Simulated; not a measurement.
# Te2Sb4, PBE: a self-consistent calculation at fixed positions

Program: an electronic-structure code (development build), plane waves with its own PAW datasets. The cell is a known structure type with other elements put in, at an estimated volume. It was generated, and needn't be a real material.

## Input

Lengths are in Å, energies in eV and positions fractional. Keys for the starting density, mixing and convergence are left out.

```yaml
crystal:
  lattice:
    - [2.36459, 3.468403, 0.0]
    - [2.36459, -3.468403, 0.0]
    - [0.0, 0.0, -12.607772]
  atoms:
    - { symbol: Te, position: [0.334, 0.666, 0.0] }
    - { symbol: Te, position: [0.666, 0.334, 0.5] }
    - { symbol: Sb, position: [0.056, 0.944, 0.868] }
    - { symbol: Sb, position: [0.944, 0.056, 0.368] }
    - { symbol: Sb, position: [0.389, 0.611, 0.632] }
    - { symbol: Sb, position: [0.611, 0.389, 0.132] }
kpoints:
  mp_grid: { grid: [5, 5, 2], shift: [0.5, 0.5, 0.5] }
magnetization:
  spin_polarized: false
scf:
  occupations: { method: fermi_dirac }
  lower_state_search: "off"
hamiltonian:
  pseudopotentials: { kind: paw }
  xc: pbe
basis:
  ecutwfc: 420
```

## Result

- Free energy: -39892.6497 eV per cell, -6648.7750 eV per atom (its zero depends on the PAW datasets)
- Energy extrapolated to zero smearing: -39892.5621 eV per cell
- Valence electrons: 92
- k-points at the start of the run: 9
- Spin: not polarised

Electrons near each atom are the smooth valence density's integral over a sphere (radii in Å: Te 1.40, Sb 1.40). The spheres may overlap, only waves up to 11 Å⁻¹ are summed, and the values aren't ionic charges.

| Atom | Electrons |
|---|---|
| Te 1 | 14.24 |
| Te 2 | 14.24 |
| Sb 3 | 13.03 |
| Sb 4 | 13.03 |
| Sb 5 | 13.02 |
| Sb 6 | 13.02 |

Long-wave Fourier components of the smooth valence density, as the integral over the cell of the density times exp(-iG·r), in electrons:

| h k l | d, Å | Re | Im |
|---|---|---|---|
| 0 0 2 | 6.304 | 23.0 | 0.01 |
| 0 1 0 | 3.908 | -7.75 | 0.00 |
| 1 0 0 | 3.908 | -7.75 | 0.00 |
| 0 1 1 | 3.732 | -15.0 | 14.8 |
| 0 1 -1 | 3.732 | 15.0 | 14.8 |
| 1 0 1 | 3.732 | 15.0 | -14.8 |
| 1 0 -1 | 3.732 | -15.0 | -14.8 |
| 1 -1 0 | 3.468 | 8.18 | 0.00 |
| 1 -1 1 | 3.344 | -4.76 | -3.42 |
| 1 -1 -1 | 3.344 | 4.76 | -3.42 |
| 0 1 2 | 3.321 | -10.5 | 32.4 |
| 0 1 -2 | 3.321 | -10.5 | -32.4 |
| 1 0 2 | 3.321 | -10.5 | 32.4 |
| 1 0 -2 | 3.321 | -10.5 | -32.4 |

This state isn't known to be the ground state.
